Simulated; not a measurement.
# Ba4Bi2Y2O12, r2SCAN: a self-consistent calculation at fixed positions

Program: an electronic-structure code (development build), plane waves with its own PAW datasets. The cell is disordered. It was generated, and needn't be a real material.

## Input

Lengths are in Å, energies in eV and positions fractional. Keys for the starting density, mixing and convergence are left out.

```yaml
crystal:
  lattice:
    - [6.600001, -0.916403, 0.240973]
    - [2.190916, 7.228326, 2.071179]
    - [-1.303018, -0.30956, 6.81936]
  atoms:
    - { symbol: Ba, position: [0.651422, 0.621943, 0.383512] }
    - { symbol: Ba, position: [0.701418, 0.288001, 0.814073] }
    - { symbol: Ba, position: [0.737529, 0.834391, 0.790946] }
    - { symbol: Ba, position: [0.704328, 0.168324, 0.336173] }
    - { symbol: Bi, position: [0.251987, 0.841833, 0.825279] }
    - { symbol: Bi, position: [0.336266, 0.121096, 0.570809] }
    - { symbol: "Y", position: [0.111654, 0.458848, 0.004741] }
    - { symbol: "Y", position: [0.15144, 0.661884, 0.441294] }
    - { symbol: O, position: [0.083273, 0.368888, 0.363301] }
    - { symbol: O, position: [0.493152, 0.483257, 0.082709] }
    - { symbol: O, position: [0.033701, 0.103012, 0.721813] }
    - { symbol: O, position: [0.032256, 0.965998, 0.2096] }
    - { symbol: O, position: [0.068149, 0.081585, 0.982811] }
    - { symbol: O, position: [0.306422, 0.675836, 0.13012] }
    - { symbol: O, position: [0.350291, 0.212713, 0.917333] }
    - { symbol: O, position: [0.358374, 0.524454, 0.775589] }
    - { symbol: O, position: [0.752425, 0.493898, 0.076512] }
    - { symbol: O, position: [0.058223, 0.794841, 0.078046] }
    - { symbol: O, position: [0.832476, 0.84886, 0.172832] }
    - { symbol: O, position: [0.085452, 0.982448, 0.459038] }
kpoints:
  mp_grid: { grid: [3, 3, 3], shift: [0.0, 0.5, 0.0] }
magnetization:
  spin_polarized: false
scf:
  occupations: { method: fermi_dirac }
  lower_state_search: "off"
hamiltonian:
  pseudopotentials: { kind: paw }
  xc: r2scan
basis:
  ecutwfc: 500
```

## Result

- Free energy: -63204.3380 eV per cell, -3160.2169 eV per atom (its zero depends on the PAW datasets)
- Energy extrapolated to zero smearing: -63204.1987 eV per cell
- Valence electrons: 164
- k-points at the start of the run: 14
- Spin: not polarised

Electrons near each atom are the smooth valence density's integral over a sphere (radii in Å: Ba 1.40, Bi 1.40, Y 1.40, O 0.95). The spheres may overlap, only waves up to 11 Å⁻¹ are summed, and the values aren't ionic charges.

| Atom | Electrons |
|---|---|
| Ba 1 | 7.45 |
| Ba 2 | 7.47 |
| Ba 3 | 7.48 |
| Ba 4 | 7.40 |
| Bi 5 | 12.91 |
| Bi 6 | 12.86 |
| Y 7 | 8.67 |
| Y 8 | 8.73 |
| O 9 | 5.53 |
| O 10 | 5.48 |
| O 11 | 5.58 |
| O 12 | 5.48 |
| O 13 | 5.46 |
| O 14 | 5.62 |
| O 15 | 5.48 |
| O 16 | 5.55 |
| O 17 | 5.54 |
| O 18 | 5.62 |
| O 19 | 5.57 |
| O 20 | 5.60 |

Long-wave Fourier components of the smooth valence density, as the integral over the cell of the density times exp(-iG·r), in electrons:

| h k l | d, Å | Re | Im |
|---|---|---|---|
| 0 1 0 | 7.585 | 6.55 | 6.16 |
| 0 0 1 | 6.747 | 14.6 | 2.53 |
| 1 0 0 | 6.481 | 15.5 | -25.0 |
| 0 1 1 | 5.609 | -3.66 | 20.5 |
| 1 1 0 | 5.460 | 21.4 | 1.70 |
| 1 0 -1 | 5.146 | -11.3 | 13.6 |
| 0 1 -1 | 4.617 | -20.5 | -5.69 |
| 1 -1 0 | 4.525 | 11.6 | -13.6 |
| 1 0 1 | 4.312 | 17.2 | -11.1 |
| 1 1 -1 | 4.262 | 3.86 | 6.68 |
| 1 -1 -1 | 4.255 | 0.03 | 5.10 |
| 1 1 1 | 4.227 | 20.4 | 0.86 |
| 0 2 0 | 3.793 | 4.55 | -5.92 |
| 0 2 1 | 3.619 | 1.95 | 14.8 |

This state isn't known to be the ground state.
